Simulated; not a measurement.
# CoFe, PBE: a self-consistent calculation at fixed positions

Program: an electronic-structure code (development build), plane waves with its own PAW datasets. The cell is a known structure type with other elements put in, at an estimated volume, with no exact symmetry. It was generated, and needn't be a real material.

## Input

Lengths are in Å, energies in eV and positions fractional. Keys for the starting density, mixing and convergence are left out.

```yaml
crystal:
  lattice:
    - [2.43001279, 0.01379065, -0.0873068]
    - [-1.11917286, 2.12210038, -0.00917926]
    - [0.02473553, 0.11781096, 4.11826301]
  atoms:
    - { symbol: Co, position: [0.331861382, 0.651306931, 0.260869601], spin: 1.94, spin_axis: [0.0, 0.0, 1.0] }
    - { symbol: Fe, position: [0.627690278, 0.341732263, 0.744456632], spin: 2.58, spin_axis: [1.0, 0.0, 0.0] }
kpoints:
  mp_grid: { grid: [8, 8, 5], shift: [0.0, 0.0, 0.5] }
magnetization:
  noncollinear: true
  spin_orbit: false
scf:
  occupations: { method: fermi_dirac }
hamiltonian:
  pseudopotentials: { kind: paw }
  xc: pbe
basis:
  ecutwfc: 420
```

## Result

The moments were held by a constraint that the input above leaves out: spin_locking {"lock_directions": true}.

- Free energy: -9606.2655 eV per cell, -4803.1328 eV per atom (its zero depends on the PAW datasets)
- Energy extrapolated to zero smearing: -9606.1933 eV per cell
- Valence electrons: 33
- k-points at the start of the run: 162
- Spin: spinor wavefunctions
- Total spin moment of the cell: about (1.5, 0.0, 0.0) μB

Electrons near each atom are the smooth valence density's integral over a sphere (radii in Å: Co 1.39, Fe 1.40). The spheres may overlap, only waves up to 11 Å⁻¹ are summed, and the values aren't ionic charges. The spin moments are the program's own, under a smooth weight round each atom that overlaps its neighbours', so an atom can show some of a neighbour's spin and they needn't add up to the total.

| Atom | Electrons | Spin moment (x, y, z), μB |
|---|---|---|
| Co 1 | 17.21 | 0.01, 0.00, 0.00 |
| Fe 2 | 16.24 | 1.51, 0.00, 0.00 |

Long-wave Fourier components of the smooth valence density, as its integral over the cell times exp(-iG·r), in electrons:

| h k l | d, Å | Re | Im |
|---|---|---|---|
| 0 0 1 | 4.118 | -1.44 | -1.09 |
| 1 0 0 | 2.157 | -11.2 | -2.39 |
| 0 1 0 | 2.129 | -10.7 | 0.75 |
| 1 -1 0 | 2.063 | -6.04 | 0.50 |
| 0 0 2 | 2.059 | -18.2 | 0.73 |
| 1 0 -1 | 1.930 | 14.3 | 1.41 |
| 0 1 1 | 1.895 | 14.5 | 0.69 |
| 1 0 1 | 1.893 | -13.0 | -0.69 |
| 0 1 -1 | 1.887 | -13.4 | -1.23 |
| 1 -1 -1 | 1.866 | -15.3 | -2.32 |
| 1 -1 1 | 1.824 | 15.6 | 1.71 |
| 1 0 -2 | 1.508 | 6.45 | 2.03 |
| 0 1 2 | 1.484 | 6.06 | -1.07 |
| 1 -1 -2 | 1.478 | 5.46 | -0.28 |
